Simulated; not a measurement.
# Pd4V2, r2SCAN: a self-consistent calculation at fixed positions

Program: an electronic-structure code (development build), plane waves with its own PAW datasets. The cell is a known structure type with other elements put in, at an estimated volume. It was generated, and needn't be a real material.

## Input

Lengths are in Å, energies in eV and positions fractional. Keys for the starting density, mixing and convergence are left out.

```yaml
crystal:
  lattice:
    - [-4.396464, 0.0, 0.0]
    - [0.0, 0.0, 4.514729]
    - [0.0, 3.980658, 2.257364]
  atoms:
    - { symbol: Pd, position: [0.5, 0.83, 0.34] }
    - { symbol: Pd, position: [0.5, 0.17, 0.66] }
    - { symbol: Pd, position: [0.0, 0.39, 0.34] }
    - { symbol: Pd, position: [0.0, 0.73, 0.66] }
    - { symbol: V, position: [0.0, 0.06, 0.0] }
    - { symbol: V, position: [0.5, 0.5, 0.0] }
kpoints:
  mp_grid: { grid: [4, 5, 5], shift: [0.5, 0.0, 0.5] }
magnetization:
  spin_polarized: false
scf:
  occupations: { method: fermi_dirac }
  lower_state_search: "off"
hamiltonian:
  pseudopotentials: { kind: paw }
  xc: r2scan
basis:
  ecutwfc: 500
```

## Result

- Free energy: -33777.7826 eV per cell, -5629.6304 eV per atom (its zero depends on the PAW datasets)
- Energy extrapolated to zero smearing: -33777.6889 eV per cell
- Valence electrons: 98
- k-points at the start of the run: 18
- Spin: not polarised

Electrons near each atom are the smooth valence density's integral over a sphere (radii in Å: Pd 1.40, V 1.40). The spheres may overlap, only waves up to 11 Å⁻¹ are summed, and the values aren't ionic charges.

| Atom | Electrons |
|---|---|
| Pd 1 | 17.79 |
| Pd 2 | 17.79 |
| Pd 3 | 17.79 |
| Pd 4 | 17.79 |
| V 5 | 12.38 |
| V 6 | 12.38 |

Long-wave Fourier components of the smooth valence density, as the integral over the cell of the density times exp(-iG·r), in electrons:

| h k l | d, Å | Re | Im |
|---|---|---|---|
| 0 0 1 | 3.981 | -10.1 | 0.00 |
| 0 1 0 | 3.927 | 0.25 | 1.30 |
| 0 1 1 | 3.927 | 0.25 | 1.30 |
| 1 1 0 | 2.929 | -5.57 | 1.06 |
| 1 1 1 | 2.929 | -5.57 | 1.06 |
| 1 -1 0 | 2.929 | -5.57 | -1.06 |
| 1 -1 -1 | 2.929 | -5.57 | -1.06 |
| 0 1 -1 | 2.288 | -1.70 | -8.89 |
| 0 1 2 | 2.288 | -1.70 | -8.89 |
| 0 2 1 | 2.257 | 41.4 | -16.4 |
| 2 0 0 | 2.198 | 46.3 | 0.00 |
| 1 1 -1 | 2.030 | 40.1 | -7.64 |
| 1 -1 1 | 2.030 | 40.1 | 7.64 |
| 1 1 2 | 2.030 | 40.1 | -7.64 |

This state isn't known to be the ground state.
